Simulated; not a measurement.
# Sb4Rh8, PBE: a self-consistent calculation at fixed positions

Program: an electronic-structure code (development build), plane waves with its own PAW datasets. The cell is strained, with displaced atoms. It was generated, and needn't be a real material.

## Input

Lengths are in Å, energies in eV and positions fractional. Keys for the starting density, mixing and convergence are left out.

```yaml
crystal:
  lattice:
    - [5.840729, 0.076009, -0.070078]
    - [0.055404, 4.177591, 0.067918]
    - [-0.097114, 0.129126, 7.927216]
  atoms:
    - { symbol: Sb, position: [0.287464, 0.224858, 0.092851] }
    - { symbol: Sb, position: [0.213888, 0.755862, 0.608633] }
    - { symbol: Sb, position: [0.820653, 0.240775, 0.405269] }
    - { symbol: Sb, position: [0.696949, 0.761866, 0.888758] }
    - { symbol: Rh, position: [0.933771, 0.255846, 0.713767] }
    - { symbol: Rh, position: [0.575491, 0.717082, 0.203285] }
    - { symbol: Rh, position: [0.451273, 0.222337, 0.805938] }
    - { symbol: Rh, position: [0.058079, 0.755704, 0.290224] }
    - { symbol: Rh, position: [0.845514, 0.284919, 0.041441] }
    - { symbol: Rh, position: [0.676628, 0.68308, 0.546364] }
    - { symbol: Rh, position: [0.330834, 0.261184, 0.404593] }
    - { symbol: Rh, position: [0.184555, 0.767697, 0.964354] }
kpoints:
  mp_grid: { grid: [3, 4, 3], shift: [0.5, 0.5, 0.0] }
magnetization:
  spin_polarized: false
scf:
  occupations: { method: fermi_dirac }
  lower_state_search: "off"
hamiltonian:
  pseudopotentials: { kind: paw }
  xc: pbe
basis:
  ecutwfc: 420
```

## Result

- Free energy: -77162.1547 eV per cell, -6430.1796 eV per atom (its zero depends on the PAW datasets)
- Energy extrapolated to zero smearing: -77162.0123 eV per cell
- Valence electrons: 196
- k-points at the start of the run: 18
- Spin: not polarised

Electrons near each atom are the smooth valence density's integral over a sphere (radii in Å: Sb 1.40, Rh 1.40). The spheres may overlap, only waves up to 11 Å⁻¹ are summed, and the values aren't ionic charges.

| Atom | Electrons |
|---|---|
| Sb 1 | 13.73 |
| Sb 2 | 13.21 |
| Sb 3 | 13.48 |
| Sb 4 | 13.50 |
| Rh 5 | 16.39 |
| Rh 6 | 16.29 |
| Rh 7 | 16.47 |
| Rh 8 | 16.38 |
| Rh 9 | 16.49 |
| Rh 10 | 16.51 |
| Rh 11 | 16.37 |
| Rh 12 | 16.63 |

Long-wave Fourier components of the smooth valence density, as its integral over the cell times exp(-iG·r), in electrons:

| h k l | d, Å | Re | Im |
|---|---|---|---|
| 0 0 1 | 7.922 | 4.96 | -2.94 |
| 1 0 0 | 5.838 | 1.76 | 0.74 |
| 1 0 -1 | 4.757 | 4.09 | -2.20 |
| 1 0 1 | 4.645 | -6.32 | -5.46 |
| 0 1 0 | 4.175 | -4.59 | -0.87 |
| 0 0 2 | 3.961 | 7.14 | 6.04 |
| 0 1 1 | 3.745 | 12.3 | 1.77 |
| 0 1 -1 | 3.644 | -1.28 | -4.52 |
| 1 1 0 | 3.440 | 1.80 | -12.5 |
| 1 -1 0 | 3.353 | 1.28 | -6.85 |
| 1 0 -2 | 3.316 | 2.82 | 4.47 |
| 1 0 2 | 3.240 | 1.37 | -3.25 |
| 1 1 1 | 3.170 | 1.49 | 0.60 |
| 1 1 -1 | 3.141 | -3.33 | -2.75 |

This state isn't known to be the ground state.
